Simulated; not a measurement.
# F6KAgCs2, PBE: a self-consistent calculation at fixed positions

Program: an electronic-structure code (development build), plane waves with its own PAW datasets. The cell is strained, with displaced atoms. It was generated, and needn't be a real material.

## Input

Lengths are in Å, energies in eV and positions fractional. Keys for the starting density, mixing and convergence are left out.

```yaml
crystal:
  lattice:
    - [0.008874, 4.558582, 4.548218]
    - [4.581731, -0.037556, 4.594648]
    - [4.593855, 4.617136, -0.049679]
  atoms:
    - { symbol: F, position: [0.821425, 0.207047, 0.163029] }
    - { symbol: F, position: [0.261229, 0.747259, 0.199273] }
    - { symbol: F, position: [0.27748, 0.787245, 0.688146] }
    - { symbol: F, position: [0.864, 0.169487, 0.743355] }
    - { symbol: F, position: [0.190089, 0.249595, 0.801915] }
    - { symbol: F, position: [0.790528, 0.810463, 0.167658] }
    - { symbol: K, position: [0.5376, 0.50423, 0.458272] }
    - { symbol: Ag, position: [0.001238, 0.980956, 0.985295] }
    - { symbol: Cs, position: [0.235594, 0.242297, 0.267906] }
    - { symbol: Cs, position: [0.821253, 0.752862, 0.719153] }
kpoints:
  mp_grid: { grid: [4, 4, 4], shift: [0.0, 0.5, 0.5] }
magnetization:
  spin_polarized: false
scf:
  occupations: { method: fermi_dirac }
  lower_state_search: "off"
hamiltonian:
  pseudopotentials: { kind: paw }
  xc: pbe
basis:
  ecutwfc: 420
```

## Result

- Free energy: -25321.5114 eV per cell, -2532.1511 eV per atom (its zero depends on the PAW datasets)
- Energy extrapolated to zero smearing: -25321.3909 eV per cell
- Valence electrons: 88
- k-points at the start of the run: 32
- Spin: not polarised

Electrons near each atom are the smooth valence density's integral over a sphere (radii in Å: F 0.96, K 1.40, Ag 1.40, Cs 1.40). The spheres may overlap, only waves up to 11 Å⁻¹ are summed, and the values aren't ionic charges.

| Atom | Electrons |
|---|---|
| F 1 | 6.75 |
| F 2 | 6.66 |
| F 3 | 6.68 |
| F 4 | 6.80 |
| F 5 | 6.65 |
| F 6 | 6.81 |
| K 7 | 7.90 |
| Ag 8 | 19.27 |
| Cs 9 | 6.70 |
| Cs 10 | 6.70 |

Long-wave Fourier components of the smooth valence density, as the integral over the cell of the density times exp(-iG·r), in electrons:

| h k l | d, Å | Re | Im |
|---|---|---|---|
| 0 0 1 | 5.352 | 15.4 | 0.93 |
| 0 1 0 | 5.334 | 18.1 | 2.60 |
| 1 1 1 | 5.276 | 13.3 | 3.93 |
| 1 0 0 | 5.263 | 22.0 | -1.16 |
| 1 0 1 | 4.606 | 25.5 | 9.35 |
| 1 1 0 | 4.596 | 25.5 | -2.33 |
| 0 1 1 | 4.583 | 24.0 | 2.82 |
| 0 1 -1 | 3.288 | 16.0 | -4.57 |
| 1 1 2 | 3.256 | 16.1 | -3.77 |
| 1 0 -1 | 3.246 | 16.9 | -3.24 |
| 1 2 1 | 3.244 | 14.5 | 7.23 |
| 1 -1 0 | 3.241 | 18.1 | 8.02 |
| 2 1 1 | 3.220 | 15.6 | 0.84 |
| 1 0 2 | 2.795 | 6.57 | 2.37 |

This state isn't known to be the ground state.
